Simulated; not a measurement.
# N2Rb4, PBE: a self-consistent calculation at fixed positions

Program: an electronic-structure code (development build), plane waves with its own PAW datasets. The cell is a known structure type with other elements put in, at an estimated volume. It was generated, and needn't be a real material.

## Input

Lengths are in Å, energies in eV and positions fractional. Keys for the starting density, mixing and convergence are left out.

```yaml
crystal:
  lattice:
    - [0.0, 5.65132, 5.65132]
    - [5.65132, 0.0, 5.65132]
    - [5.65132, 5.65132, 0.0]
  atoms:
    - { symbol: "N", position: [0.0, 0.0, 0.0] }
    - { symbol: "N", position: [0.25, 0.25, 0.25] }
    - { symbol: Rb, position: [0.125, 0.125, 0.125] }
    - { symbol: Rb, position: [0.625, 0.125, 0.125] }
    - { symbol: Rb, position: [0.125, 0.125, 0.625] }
    - { symbol: Rb, position: [0.125, 0.625, 0.125] }
kpoints:
  mp_grid: { grid: [3, 3, 3], shift: [0.0, 0.0, 0.0] }
magnetization:
  spin_polarized: false
scf:
  occupations: { method: methfessel_paxton, width: 0.0315 }
  lower_state_search: "off"
hamiltonian:
  pseudopotentials: { kind: paw }
  xc: pbe
basis:
  ecutwfc: 420
```

## Result

- Free energy: -13830.3774 eV per cell, -2305.0629 eV per atom (its zero depends on the PAW datasets)
- Energy extrapolated to zero smearing: -13830.3762 eV per cell
- Valence electrons: 46
- k-points at the start of the run: 4
- Spin: not polarised

Electrons near each atom are the smooth valence density's integral over a sphere (radii in Å: N 1.02, Rb 1.40). The spheres may overlap, only waves up to 11 Å⁻¹ are summed, and the values aren't ionic charges.

| Atom | Electrons |
|---|---|
| N 1 | 4.56 |
| N 2 | 4.56 |
| Rb 3 | 7.58 |
| Rb 4 | 7.58 |
| Rb 5 | 7.58 |
| Rb 6 | 7.58 |

Long-wave Fourier components of the smooth valence density, as its integral over the cell times exp(-iG·r), in electrons:

| h k l | d, Å | Re | Im |
|---|---|---|---|
| 0 1 0 | 6.526 | 15.5 | -15.5 |
| 1 0 0 | 6.526 | 15.5 | -15.5 |
| 0 0 1 | 6.526 | 15.5 | -15.5 |
| 1 1 1 | 6.526 | 15.5 | 15.5 |
| 1 -1 0 | 3.996 | 8.80 | 0.00 |
| 0 1 -1 | 3.996 | 8.80 | 0.00 |
| 1 0 -1 | 3.996 | 8.80 | 0.00 |
| 1 2 1 | 3.996 | 8.80 | 0.00 |
| 2 1 1 | 3.996 | 8.80 | 0.00 |
| 1 1 2 | 3.996 | 8.80 | 0.00 |
| 0 1 2 | 3.408 | -2.97 | -2.97 |
| 0 2 1 | 3.408 | -2.97 | -2.97 |
| 1 0 2 | 3.408 | -2.97 | -2.97 |
| 1 1 -1 | 3.408 | -2.97 | 2.97 |

This state isn't known to be the ground state.
